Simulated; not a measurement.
# O6Bi2TeCl, PBE: a self-consistent calculation at fixed positions

Program: an electronic-structure code (development build), plane waves with its own PAW datasets. The cell is a known structure type with other elements put in, then strained and with its atoms displaced. It was generated, and needn't be a real material.

## Input

Lengths are in Å, energies in eV and positions fractional. Keys for the starting density, mixing and convergence are left out.

```yaml
crystal:
  lattice:
    - [0.215362, 4.175233, 4.140723]
    - [4.142507, 0.233456, 4.122629]
    - [4.235619, 4.250251, 0.140344]
  atoms:
    - { symbol: O, position: [0.733283, 0.269098, 0.264322] }
    - { symbol: O, position: [0.250592, 0.75239, 0.254681] }
    - { symbol: O, position: [0.247194, 0.721397, 0.782662] }
    - { symbol: O, position: [0.723832, 0.282977, 0.727038] }
    - { symbol: O, position: [0.290787, 0.254, 0.743776] }
    - { symbol: O, position: [0.762336, 0.735686, 0.253529] }
    - { symbol: Bi, position: [0.247666, 0.233887, 0.248664] }
    - { symbol: Bi, position: [0.75954, 0.74955, 0.762777] }
    - { symbol: Te, position: [0.445787, 0.535624, 0.503183] }
    - { symbol: Cl, position: [0.01035, 0.001871, 0.023175] }
kpoints:
  mp_grid: { grid: [4, 4, 4], shift: [0.0, 0.0, 0.0] }
magnetization:
  spin_polarized: false
scf:
  occupations: { method: fermi_dirac }
  lower_state_search: "off"
hamiltonian:
  pseudopotentials: { kind: paw }
  xc: pbe
basis:
  ecutwfc: 420
```

## Result

- Free energy: -36241.4199 eV per cell, -3624.1420 eV per atom (its zero depends on the PAW datasets)
- Energy extrapolated to zero smearing: -36241.3408 eV per cell
- Valence electrons: 89
- k-points at the start of the run: 36
- Spin: not polarised

Electrons near each atom are the smooth valence density's integral over a sphere (radii in Å: O 0.95, Bi 1.40, Te 1.40, Cl 1.28). The spheres may overlap, only waves up to 11 Å⁻¹ are summed, and the values aren't ionic charges.

| Atom | Electrons |
|---|---|
| O 1 | 5.58 |
| O 2 | 5.76 |
| O 3 | 5.62 |
| O 4 | 5.55 |
| O 5 | 5.76 |
| O 6 | 5.53 |
| Bi 7 | 12.40 |
| Bi 8 | 12.41 |
| Te 9 | 15.40 |
| Cl 10 | 6.30 |

Long-wave Fourier components of the smooth valence density, as its integral over the cell times exp(-iG·r), in electrons:

| h k l | d, Å | Re | Im |
|---|---|---|---|
| 1 1 1 | 4.936 | -12.8 | -2.07 |
| 0 0 1 | 4.716 | -6.82 | -0.59 |
| 1 0 0 | 4.603 | -7.84 | -4.20 |
| 0 1 0 | 4.576 | -8.87 | 2.64 |
| 1 0 1 | 4.085 | 5.66 | -0.06 |
| 0 1 1 | 4.072 | 6.05 | -2.72 |
| 1 1 0 | 4.058 | 6.34 | 2.32 |
| 1 1 2 | 2.998 | 19.0 | -1.09 |
| 2 1 1 | 2.934 | 18.2 | 4.09 |
| 1 2 1 | 2.915 | 18.5 | -0.95 |
| 1 0 -1 | 2.835 | 17.7 | 3.41 |
| 0 1 -1 | 2.827 | 17.6 | 2.53 |
| 1 -1 0 | 2.782 | 16.4 | -0.10 |
| 2 1 2 | 2.547 | -1.19 | -3.88 |

This state isn't known to be the ground state.
